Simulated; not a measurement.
# W4Hf2, PBE +U: a self-consistent calculation at fixed positions

Program: an electronic-structure code (development build), plane waves with its own PAW datasets. The cell is disordered. It was generated, and needn't be a real material.

## Input

Lengths are in Å, energies in eV and positions fractional. Keys for the starting density, mixing and convergence are left out.

```yaml
crystal:
  lattice:
    - [4.628516, 0.66516, -1.461423]
    - [0.587729, 4.504052, 0.273008]
    - [0.872676, -0.19356, 5.314294]
  atoms:
    - { symbol: W, position: [0.766211, 0.767925, 0.582936] }
    - { symbol: W, position: [0.34819, 0.047518, 0.193561] }
    - { symbol: W, position: [0.053447, 0.651573, 0.08966] }
    - { symbol: W, position: [0.616726, 0.469321, 0.213028] }
    - { symbol: Hf, position: [0.297696, 0.394382, 0.59262] }
    - { symbol: Hf, position: [0.873591, 0.217698, 0.838356] }
kpoints:
  mp_grid: { grid: [4, 4, 4], shift: [0.5, 0.0, 0.0] }
magnetization:
  spin_polarized: false
scf:
  occupations: { method: cold, width: 0.0119 }
  lower_state_search: "off"
hamiltonian:
  pseudopotentials: { kind: paw }
  xc: pbe
  hubbard:
    projectors: all-electron-ortho-atomic
    sites: [{ species: W, l: d, u_eff: 2.37 }]
basis:
  ecutwfc: 420
```

## Result

- Free energy: -72963.5869 eV per cell, -12160.5978 eV per atom (its zero depends on the PAW datasets)
- Energy extrapolated to zero smearing: -72963.5869 eV per cell
- Valence electrons: 108
- k-points at the start of the run: 32
- Spin: not polarised

Electrons near each atom are the smooth valence density's integral over a sphere (radii in Å: W 1.40, Hf 1.40). The spheres may overlap, only waves up to 11 Å⁻¹ are summed, and the values aren't ionic charges.

| Atom | Electrons |
|---|---|
| W 1 | 12.64 |
| W 2 | 12.73 |
| W 3 | 12.75 |
| W 4 | 12.80 |
| Hf 5 | 24.18 |
| Hf 6 | 24.61 |

Eigenvalues of the Hubbard occupation matrices (for one spin):

- W 1 5d: 0.41 0.47 0.51 0.55 0.61
- W 2 5d: 0.37 0.42 0.56 0.57 0.65
- W 3 5d: 0.42 0.47 0.52 0.53 0.59
- W 4 5d: 0.41 0.48 0.51 0.56 0.56

Long-wave Fourier components of the smooth valence density, as its integral over the cell times exp(-iG·r), in electrons:

| h k l | d, Å | Re | Im |
|---|---|---|---|
| 0 0 1 | 5.313 | -0.65 | 9.62 |
| 1 0 0 | 4.695 | 5.92 | 0.27 |
| 0 1 0 | 4.404 | -17.5 | -20.3 |
| 1 0 -1 | 3.839 | 24.5 | -4.66 |
| 1 1 0 | 3.703 | -1.22 | 8.04 |
| 0 1 1 | 3.537 | 28.4 | -4.16 |
| 1 0 1 | 3.266 | 6.12 | 25.9 |
| 0 1 -1 | 3.261 | -7.06 | -1.27 |
| 1 1 -1 | 3.124 | 23.3 | -22.8 |
| 1 1 1 | 2.958 | 11.0 | -10.4 |
| 1 -1 0 | 2.876 | 7.66 | 7.47 |
| 1 -1 -1 | 2.708 | 3.51 | -10.7 |
| 0 0 2 | 2.656 | -5.25 | -18.3 |
| 1 0 -2 | 2.491 | 23.6 | -20.6 |

This state isn't known to be the ground state.
